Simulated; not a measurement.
# BeHg4As2, a composed functional: a self-consistent calculation at fixed positions

Program: an electronic-structure code (development build), plane waves with its own PAW datasets. The cell is a known structure type with other elements put in, then strained and with its atoms displaced. It was generated, and needn't be a real material.

## Input

Lengths are in Å, energies in eV and positions fractional. Keys for the starting density, mixing and convergence are left out.

```yaml
crystal:
  lattice:
    - [2.634989, 4.394766, -0.01902]
    - [-2.56062, 4.351829, 0.031945]
    - [-0.101945, -2.904232, 7.866486]
  atoms:
    - { symbol: Be, position: [0.008268, 0.000808, 3.8e-05] }
    - { symbol: Hg, position: [0.365171, 0.373977, 0.128132] }
    - { symbol: Hg, position: [0.62357, 0.611152, 0.870129] }
    - { symbol: As, position: [0.078725, 0.083798, 0.24582] }
    - { symbol: As, position: [0.928157, 0.919448, 0.77028] }
    - { symbol: Hg, position: [0.217819, 0.206692, 0.626725] }
    - { symbol: Hg, position: [0.788848, 0.796345, 0.373332] }
kpoints:
  mp_grid: { grid: [4, 4, 3], shift: [0.5, 0.5, 0.5] }
magnetization:
  spin_polarized: false
scf:
  occupations: { method: fermi_dirac }
  lower_state_search: "off"
hamiltonian:
  pseudopotentials: { kind: paw }
  xc: { exchange: { b88: 0.78, rpw86: 0.22 }, correlation: lda }
basis:
  ecutwfc: 420
```

## Result

- Free energy: -65746.1852 eV per cell, -9392.3122 eV per atom (its zero depends on the PAW datasets)
- Energy extrapolated to zero smearing: -65746.1460 eV per cell
- Valence electrons: 112
- k-points at the start of the run: 24
- Spin: not polarised

Electrons near each atom are the smooth valence density's integral over a sphere (radii in Å: Be 1.31, Hg 1.40, As 1.40). The spheres may overlap, only waves up to 11 Å⁻¹ are summed, and the values aren't ionic charges.

| Atom | Electrons |
|---|---|
| Be 1 | 2.82 |
| Hg 2 | 18.51 |
| Hg 3 | 18.51 |
| As 4 | 14.06 |
| As 5 | 14.15 |
| Hg 6 | 18.52 |
| Hg 7 | 18.51 |

Long-wave Fourier components of the smooth valence density, as its integral over the cell times exp(-iG·r), in electrons:

| h k l | d, Å | Re | Im |
|---|---|---|---|
| 0 0 1 | 7.870 | 3.43 | 0.04 |
| 1 0 0 | 4.407 | 8.19 | -1.45 |
| 0 1 0 | 4.372 | 7.99 | -1.39 |
| 1 1 -1 | 4.297 | 8.37 | -1.62 |
| 1 0 -1 | 4.226 | -11.2 | 0.89 |
| 0 1 -1 | 4.125 | -13.2 | 0.75 |
| 1 1 0 | 4.105 | -12.4 | 0.40 |
| 0 0 2 | 3.935 | -24.2 | 2.33 |
| 0 1 1 | 3.576 | -23.0 | -1.02 |
| 1 0 1 | 3.552 | -20.6 | -0.88 |
| 1 1 -2 | 3.508 | -22.2 | -3.10 |
| 1 0 -2 | 3.283 | 30.0 | -1.46 |
| 1 1 1 | 3.213 | 28.8 | 2.26 |
| 0 1 -2 | 3.203 | 28.4 | -1.07 |

This state isn't known to be the ground state.
